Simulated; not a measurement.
# Pd2Eu2Ni4, PBE: a self-consistent calculation at fixed positions

Program: an electronic-structure code (development build), plane waves with its own PAW datasets. The cell is a known structure type with other elements put in, at an estimated volume. It was generated, and needn't be a real material.

## Input

Lengths are in Å, energies in eV and positions fractional. Keys for the starting density, mixing and convergence are left out.

```yaml
crystal:
  lattice:
    - [3.849705, 0.0, 0.0]
    - [1.924853, -4.64384, 0.0]
    - [0.0, 0.0, -6.996907]
  atoms:
    - { symbol: Pd, position: [0.28306, 0.43388, 0.75] }
    - { symbol: Pd, position: [0.71694, 0.56612, 0.25] }
    - { symbol: Eu, position: [0.56698, 0.86604, 0.75] }
    - { symbol: Eu, position: [0.43302, 0.13396, 0.25] }
    - { symbol: Ni, position: [0.14403, 0.71194, 0.44878] }
    - { symbol: Ni, position: [0.85597, 0.28806, 0.94878] }
    - { symbol: Ni, position: [0.85597, 0.28806, 0.55122] }
    - { symbol: Ni, position: [0.14403, 0.71194, 0.05122] }
kpoints:
  mp_grid: { grid: [5, 4, 3], shift: [0.0, 0.5, 0.0] }
magnetization:
  spin_polarized: false
scf:
  occupations: { method: fermi_dirac }
  lower_state_search: "off"
hamiltonian:
  pseudopotentials: { kind: paw }
  xc: pbe
basis:
  ecutwfc: 420
```

## Result

- Free energy: -54825.8333 eV per cell, -6853.2292 eV per atom (its zero depends on the PAW datasets)
- Energy extrapolated to zero smearing: -54824.9623 eV per cell
- Valence electrons: 142
- k-points at the start of the run: 20
- Spin: not polarised

Electrons near each atom are the smooth valence density's integral over a sphere (radii in Å: Pd 1.40, Eu 1.40, Ni 1.38). The spheres may overlap, only waves up to 11 Å⁻¹ are summed, and the values aren't ionic charges.

| Atom | Electrons |
|---|---|
| Pd 1 | 17.72 |
| Pd 2 | 17.72 |
| Eu 3 | 14.93 |
| Eu 4 | 14.93 |
| Ni 5 | 17.69 |
| Ni 6 | 17.69 |
| Ni 7 | 17.69 |
| Ni 8 | 17.69 |

Long-wave Fourier components of the smooth valence density, as its integral over the cell times exp(-iG·r), in electrons:

| h k l | d, Å | Re | Im |
|---|---|---|---|
| 0 1 0 | 4.644 | -24.9 | 0.00 |
| 0 1 1 | 3.869 | 12.2 | 0.00 |
| 0 1 -1 | 3.869 | -12.2 | 0.00 |
| 1 1 0 | 3.556 | 10.7 | 0.00 |
| 1 0 0 | 3.556 | 10.7 | 0.00 |
| 0 0 2 | 3.498 | -1.11 | 0.00 |
| 1 1 1 | 3.170 | -1.59 | 0.00 |
| 1 1 -1 | 3.170 | 1.59 | 0.00 |
| 1 0 1 | 3.170 | 1.59 | 0.00 |
| 1 0 -1 | 3.170 | -1.59 | 0.00 |
| 0 1 2 | 2.794 | -1.86 | 0.00 |
| 0 1 -2 | 2.794 | -1.86 | 0.00 |
| 1 0 2 | 2.494 | 42.8 | 0.00 |
| 1 0 -2 | 2.494 | 42.8 | 0.00 |

This state isn't known to be the ground state.
